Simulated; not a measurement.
# Cu2O4Cr2, PBE +U: a self-consistent calculation at fixed positions

Program: an electronic-structure code (development build), plane waves with its own PAW datasets. The cell matches entry 8104065 of the Crystallography Open Database, at 0.986 times its volume per atom.

## Input

Lengths are in Å, energies in eV and positions fractional. Keys for the starting density, mixing and convergence are left out.

```yaml
crystal:
  lattice:
    - [2.95951896, 0.0, 0.0]
    - [-1.47975948, 2.56301905, 0.0]
    - [0.0, 0.0, 11.34449096]
  atoms:
    - { symbol: Cu, position: [0.3333, 0.6667, 0.25] }
    - { symbol: Cu, position: [0.6666, 0.3333, 0.75] }
    - { symbol: O, position: [0.3333, 0.6667, 0.0881] }
    - { symbol: O, position: [0.6666, 0.3333, 0.5881] }
    - { symbol: O, position: [0.3333, 0.6667, 0.4119] }
    - { symbol: O, position: [0.6667, 0.3334, 0.9119] }
    - { symbol: Cr, position: [0.0, 0.0, 0.0] }
    - { symbol: Cr, position: [0.0, 0.0, 0.5] }
kpoints:
  mp_grid: { grid: [7, 7, 2], shift: [0.0, 0.0, 0.0] }
magnetization:
  spin_polarized: true
scf:
  occupations: { method: fermi_dirac }
hamiltonian:
  pseudopotentials: { kind: paw }
  xc: pbe
  hubbard:
    projectors: all-electron-ortho-atomic
    sites: [{ species: Cr, l: d, u_eff: 1.49 }]
total_charge: 1
basis:
  ecutwfc: 420
```

## Result

- Free energy: -22286.8376 eV per cell, -2785.8547 eV per atom (its zero depends on the PAW datasets)
- Energy extrapolated to zero smearing: -22286.7741 eV per cell
- Valence electrons: 89
- k-points at the start of the run: 50
- Spin: collinear
- Total spin moment of the cell: about 5.0 μB

Electrons near each atom are the smooth valence density's integral over a sphere (radii in Å: Cu 1.40, O 0.95, Cr 1.40). The spheres may overlap, only waves up to 11 Å⁻¹ are summed, and the values aren't ionic charges. The spin moments are the program's own, from other spheres that don't overlap.

| Atom | Electrons | Spin moment, μB |
|---|---|---|
| Cu 1 | 18.82 | -0.20 |
| Cu 2 | 18.82 | -0.20 |
| O 3 | 5.74 | -0.06 |
| O 4 | 5.74 | -0.06 |
| O 5 | 5.74 | -0.06 |
| O 6 | 5.74 | -0.06 |
| Cr 7 | 14.04 | 2.30 |
| Cr 8 | 14.03 | 2.30 |

Long-wave Fourier components of the smooth valence density, as its integral over the cell times exp(-iG·r), in electrons:

| h k l | d, Å | Re | Im |
|---|---|---|---|
| 0 0 2 | 5.672 | -0.54 | 0.00 |
| 0 0 4 | 2.836 | 35.8 | 0.00 |
| 0 1 0 | 2.563 | -4.71 | 0.00 |
| 1 0 0 | 2.563 | -4.72 | -0.01 |
| 1 -1 0 | 2.563 | -4.72 | -0.01 |
| 0 1 1 | 2.500 | 29.9 | 0.00 |
| 0 1 -1 | 2.500 | -29.9 | 0.00 |
| 1 0 1 | 2.500 | -29.9 | -0.01 |
| 1 0 -1 | 2.500 | 29.9 | 0.01 |
| 1 -1 1 | 2.500 | 29.9 | 0.01 |
| 1 -1 -1 | 2.500 | -29.9 | -0.01 |
| 0 1 2 | 2.336 | 24.8 | 0.00 |
| 0 1 -2 | 2.336 | 24.8 | 0.00 |
| 1 0 2 | 2.336 | 24.8 | 0.01 |

This state isn't known to be the ground state.
